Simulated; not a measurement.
# Cs2Na6S4, PBE: a self-consistent calculation at fixed positions

Program: an electronic-structure code (development build), plane waves with its own PAW datasets. The cell is disordered. It was generated, and needn't be a real material.

## Input

Lengths are in Å, energies in eV and positions fractional. Keys for the starting density, mixing and convergence are left out.

```yaml
crystal:
  lattice:
    - [6.652552, 2.02609, -2.051972]
    - [0.632387, 7.41251, 1.534366]
    - [2.323859, 1.077596, 6.839046]
  atoms:
    - { symbol: Cs, position: [0.395314, 0.118276, 0.360831] }
    - { symbol: Cs, position: [0.463577, 0.59515, 0.888744] }
    - { symbol: Na, position: [0.543114, 0.613019, 0.391736] }
    - { symbol: Na, position: [0.81981, 0.278328, 0.270653] }
    - { symbol: S, position: [0.750699, 0.190168, 0.861196] }
    - { symbol: S, position: [0.220642, 0.913528, 0.122285] }
    - { symbol: S, position: [0.651971, 0.955545, 0.774645] }
    - { symbol: S, position: [0.201349, 0.573529, 0.295819] }
    - { symbol: Na, position: [0.026583, 0.915356, 0.61237] }
    - { symbol: Na, position: [0.864396, 0.865267, 0.253658] }
    - { symbol: Na, position: [0.253965, 0.236358, 0.802415] }
    - { symbol: Na, position: [0.969633, 0.606781, 0.993859] }
kpoints:
  mp_grid: { grid: [3, 3, 3], shift: [0.0, 0.0, 0.0] }
magnetization:
  spin_polarized: false
scf:
  occupations: { method: fermi_dirac }
  lower_state_search: "off"
hamiltonian:
  pseudopotentials: { kind: paw }
  xc: pbe
basis:
  ecutwfc: 420
```

## Result

- Free energy: -23871.1792 eV per cell, -1989.2649 eV per atom (its zero depends on the PAW datasets)
- Energy extrapolated to zero smearing: -23871.0810 eV per cell
- Valence electrons: 96
- k-points at the start of the run: 14
- Spin: not polarised

Electrons near each atom are the smooth valence density's integral over a sphere (radii in Å: Cs 1.40, Na 1.40, S 1.32). The spheres may overlap, only waves up to 11 Å⁻¹ are summed, and the values aren't ionic charges.

| Atom | Electrons |
|---|---|
| Cs 1 | 6.72 |
| Cs 2 | 6.72 |
| Na 3 | 8.26 |
| Na 4 | 8.28 |
| S 5 | 5.12 |
| S 6 | 5.19 |
| S 7 | 5.19 |
| S 8 | 5.22 |
| Na 9 | 8.24 |
| Na 10 | 8.29 |
| Na 11 | 8.20 |
| Na 12 | 8.28 |

Long-wave Fourier components of the smooth valence density, as its integral over the cell times exp(-iG·r), in electrons:

| h k l | d, Å | Re | Im |
|---|---|---|---|
| 1 0 0 | 6.929 | 4.18 | 1.32 |
| 0 0 1 | 6.809 | 4.43 | -8.57 |
| 0 1 0 | 6.789 | 5.22 | 5.27 |
| 0 1 1 | 5.991 | -0.73 | 5.40 |
| 1 1 0 | 5.744 | 6.69 | 6.93 |
| 1 1 1 | 5.114 | -9.58 | -3.70 |
| 1 0 -1 | 4.960 | -0.30 | 3.25 |
| 1 0 1 | 4.759 | 11.3 | -3.20 |
| 1 -1 0 | 4.274 | 8.25 | -2.91 |
| 0 1 -1 | 4.128 | -12.5 | -5.67 |
| 1 -1 -1 | 4.112 | -8.23 | -9.30 |
| 1 1 -1 | 3.906 | -5.61 | 9.32 |
| 1 2 1 | 3.635 | -5.77 | -3.18 |
| 0 1 2 | 3.600 | -2.60 | -2.04 |

This state isn't known to be the ground state.
